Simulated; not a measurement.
# Co2B2Y, r2SCAN: a self-consistent calculation at fixed positions

Program: an electronic-structure code (development build), plane waves with its own PAW datasets. The cell is a slab in vacuum. It was generated, and needn't be a real material.

## Input

Lengths are in Å, energies in eV and positions fractional. Keys for the starting density, mixing and convergence are left out.

```yaml
crystal:
  lattice:
    - [3.525936, 0.0, 0.0]
    - [-0.253948, -3.460162, 0.0]
    - [0.0, 0.0, 20.35856645]
  atoms:
    - { symbol: Co, position: [0.435659, 0.067689, 0.46746982] }
    - { symbol: Co, position: [0.851284, 0.549005, 0.47080046] }
    - { symbol: B, position: [0.877599, 0.026455, 0.53426193] }
    - { symbol: B, position: [0.440826, 0.548929, 0.41751466] }
    - { symbol: "Y", position: [0.352865, 0.515122, 0.58248534] }
kpoints:
  mp_grid: { grid: [5, 5, 1], shift: [0.0, 0.0, 0.0] }
magnetization:
  spin_polarized: false
scf:
  occupations: { method: gaussian, width: 0.1512 }
  lower_state_search: "off"
hamiltonian:
  pseudopotentials: { kind: paw }
  xc: r2scan
efield:
  axis: 3
  dipole_correction: true
  amplitude: -0.079
basis:
  ecutwfc: 500
```

## Result

- Free energy: -14433.4424 eV per cell, -2886.6885 eV per atom (its zero depends on the PAW datasets)
- Energy extrapolated to zero smearing: -14433.4059 eV per cell
- Valence electrons: 51
- k-points at the start of the run: 13
- Spin: not polarised

Electrons near each atom are the smooth valence density's integral over a sphere (radii in Å: Co 1.39, B 1.15, Y 1.40). The spheres may overlap, only waves up to 11 Å⁻¹ are summed, and the values aren't ionic charges.

| Atom | Electrons |
|---|---|
| Co 1 | 17.33 |
| Co 2 | 17.42 |
| B 3 | 2.84 |
| B 4 | 2.88 |
| Y 5 | 8.93 |

Long-wave Fourier components of the smooth valence density, as its integral over the cell times exp(-iG·r), in electrons:

| h k l | d, Å | Re | Im |
|---|---|---|---|
| 0 0 1 | 20.359 | -47.9 | -2.04 |
| 0 0 2 | 10.179 | 39.7 | 5.03 |
| 0 0 3 | 6.786 | -29.0 | -9.24 |
| 0 0 4 | 5.090 | 18.3 | 14.1 |
| 0 0 5 | 4.072 | -9.49 | -18.9 |
| 1 0 0 | 3.517 | -8.27 | 1.46 |
| 1 0 1 | 3.465 | 10.2 | -1.74 |
| 1 0 -1 | 3.465 | 4.79 | -2.32 |
| 0 1 0 | 3.460 | -6.26 | -0.75 |
| 0 1 1 | 3.411 | 4.99 | -1.11 |
| 0 1 -1 | 3.411 | 5.74 | 2.75 |
| 0 0 6 | 3.393 | 3.34 | 22.6 |
| 1 0 2 | 3.324 | -10.1 | 2.76 |
| 1 0 -2 | 3.324 | -0.62 | 4.28 |

This state isn't known to be the ground state.
